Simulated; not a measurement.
# Ca2W, r2SCANh: a self-consistent calculation at fixed positions

Program: an electronic-structure code (development build), plane waves with its own PAW datasets. The cell is a known structure type with other elements put in, at an estimated volume. It was generated, and needn't be a real material.

## Input

Lengths are in Å, energies in eV and positions fractional. Keys for the starting density, mixing and convergence are left out.

```yaml
crystal:
  lattice:
    - [0.0, 3.691277, 0.0]
    - [3.691277, 0.0, 0.0]
    - [1.845638, 1.845638, -4.496597]
  atoms:
    - { symbol: Ca, position: [0.3347, 0.3347, 0.3306], spin: 0.0 }
    - { symbol: Ca, position: [0.6653, 0.6653, 0.6694], spin: 0.0 }
    - { symbol: W, position: [0.0, 0.0, 0.0], spin: 1.0 }
kpoints:
  mp_grid: { grid: [3, 3, 2], shift: [0, 0, 0] }
magnetization:
  spin_polarized: true
scf:
  occupations: { method: fermi_dirac }
hamiltonian:
  pseudopotentials: { kind: paw }
  xc: r2scanh
basis:
  ecutwfc: 500
```

## Result

The hybrid ran on the mesh above. Its free energy and density were then corrected to a 5×5×4 mesh, by adding the change that an r2SCAN run showed between the two meshes.

- Free energy: -14034.1134 eV per cell, -4678.0378 eV per atom (its zero depends on the PAW datasets)
- Valence electrons: 34
- k-points at the start of the run: 8
- Spin: collinear
- Total spin moment of the cell: about 1.9 μB

Electrons near each atom are the smooth valence density's integral over a sphere (radii in Å: Ca 1.40, W 1.40). The spheres may overlap, only waves up to 11 Å⁻¹ are summed, and the values aren't ionic charges. The spin moments are the program's own, from other spheres that don't overlap.

| Atom | Electrons | Spin moment, μB |
|---|---|---|
| Ca 1 | 8.81 | -0.01 |
| Ca 2 | 8.81 | -0.01 |
| W 3 | 12.39 | 1.86 |

Long-wave Fourier components of the smooth valence density, as its integral over the cell times exp(-iG·r), in electrons:

| h k l | d, Å | Re | Im |
|---|---|---|---|
| 0 0 1 | 4.497 | 3.25 | 0.00 |
| 0 1 0 | 3.415 | 2.12 | 0.00 |
| 0 1 1 | 3.415 | 2.12 | 0.00 |
| 1 0 0 | 3.415 | 2.12 | 0.00 |
| 1 0 1 | 3.415 | 2.12 | 0.00 |
| 1 1 1 | 2.610 | 16.0 | 0.00 |
| 1 -1 0 | 2.610 | 16.0 | 0.00 |
| 0 1 2 | 2.327 | 13.8 | 0.00 |
| 1 0 2 | 2.327 | 13.8 | 0.00 |
| 0 1 -1 | 2.327 | 13.8 | 0.00 |
| 1 0 -1 | 2.327 | 13.8 | 0.00 |
| 1 1 2 | 2.257 | 0.71 | 0.00 |
| 1 -1 1 | 2.257 | 0.72 | 0.00 |
| 1 -1 -1 | 2.257 | 0.72 | 0.00 |

This state isn't known to be the ground state.
